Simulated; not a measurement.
# Er4P8Cu4, PBE: a self-consistent calculation at fixed positions

Program: an electronic-structure code (development build), plane waves with its own PAW datasets. The cell is strained, with displaced atoms. It was generated, and needn't be a real material.

## Input

Lengths are in Å, energies in eV and positions fractional. Keys for the starting density, mixing and convergence are left out.

```yaml
crystal:
  lattice:
    - [3.683771, -0.003285, -0.001591]
    - [-0.016913, 19.002799, -0.004697]
    - [-0.007364, -0.000905, 3.664394]
  atoms:
    - { symbol: Er, position: [0.262206, 0.119753, 0.767978] }
    - { symbol: Er, position: [0.239956, 0.615197, 0.736156] }
    - { symbol: Er, position: [0.792233, 0.881975, 0.27023] }
    - { symbol: Er, position: [0.741382, 0.38471, 0.251824] }
    - { symbol: P, position: [0.236037, 0.999821, 0.243431] }
    - { symbol: P, position: [0.199147, 0.497992, 0.227537] }
    - { symbol: P, position: [0.722727, 0.997919, 0.774872] }
    - { symbol: P, position: [0.778654, 0.493697, 0.739006] }
    - { symbol: Cu, position: [0.249043, 0.249385, 0.237482] }
    - { symbol: Cu, position: [0.232742, 0.74529, 0.251044] }
    - { symbol: Cu, position: [0.777092, 0.741893, 0.731296] }
    - { symbol: Cu, position: [0.713286, 0.249678, 0.751806] }
    - { symbol: P, position: [0.269837, 0.331676, 0.750598] }
    - { symbol: P, position: [0.250496, 0.83144, 0.764553] }
    - { symbol: P, position: [0.7439, 0.673253, 0.237953] }
    - { symbol: P, position: [0.75384, 0.163858, 0.253219] }
kpoints:
  mp_grid: { grid: [5, 1, 5], shift: [0.0, 0.0, 0.5] }
magnetization:
  spin_polarized: false
scf:
  occupations: { method: fermi_dirac }
  lower_state_search: "off"
hamiltonian:
  pseudopotentials: { kind: paw }
  xc: pbe
basis:
  ecutwfc: 420
```

## Result

- Free energy: -80902.3812 eV per cell, -5056.3988 eV per atom (its zero depends on the PAW datasets)
- Energy extrapolated to zero smearing: -80901.3759 eV per cell
- Valence electrons: 204
- k-points at the start of the run: 13
- Spin: not polarised

Electrons near each atom are the smooth valence density's integral over a sphere (radii in Å: Er 1.40, P 1.39, Cu 1.40). The spheres may overlap, only waves up to 11 Å⁻¹ are summed, and the values aren't ionic charges.

| Atom | Electrons |
|---|---|
| Er 1 | 20.19 |
| Er 2 | 20.13 |
| Er 3 | 20.19 |
| Er 4 | 20.24 |
| P 5 | 4.50 |
| P 6 | 4.60 |
| P 7 | 4.49 |
| P 8 | 4.60 |
| Cu 9 | 18.90 |
| Cu 10 | 19.04 |
| Cu 11 | 19.07 |
| Cu 12 | 18.94 |
| P 13 | 4.82 |
| P 14 | 4.75 |
| P 15 | 5.02 |
| P 16 | 4.79 |

Long-wave Fourier components of the smooth valence density, as its integral over the cell times exp(-iG·r), in electrons:

| h k l | d, Å | Re | Im |
|---|---|---|---|
| 0 1 0 | 19.003 | -1.82 | -0.26 |
| 0 2 0 | 9.501 | -56.6 | -2.58 |
| 0 3 0 | 6.334 | 1.78 | -0.50 |
| 0 4 0 | 4.751 | 2.79 | 7.42 |
| 0 5 0 | 3.801 | -4.58 | 0.07 |
| 1 0 0 | 3.684 | 4.74 | -0.98 |
| 0 0 1 | 3.664 | -1.30 | -0.12 |
| 1 -1 0 | 3.618 | 1.21 | -13.6 |
| 1 1 0 | 3.615 | 0.30 | 12.4 |
| 0 1 -1 | 3.598 | 0.70 | -5.81 |
| 0 1 1 | 3.598 | 2.13 | -6.97 |
| 1 -2 0 | 3.437 | 54.3 | -2.04 |
| 1 2 0 | 3.433 | -53.1 | 3.91 |
| 0 2 -1 | 3.420 | -54.1 | -2.08 |

This state isn't known to be the ground state.
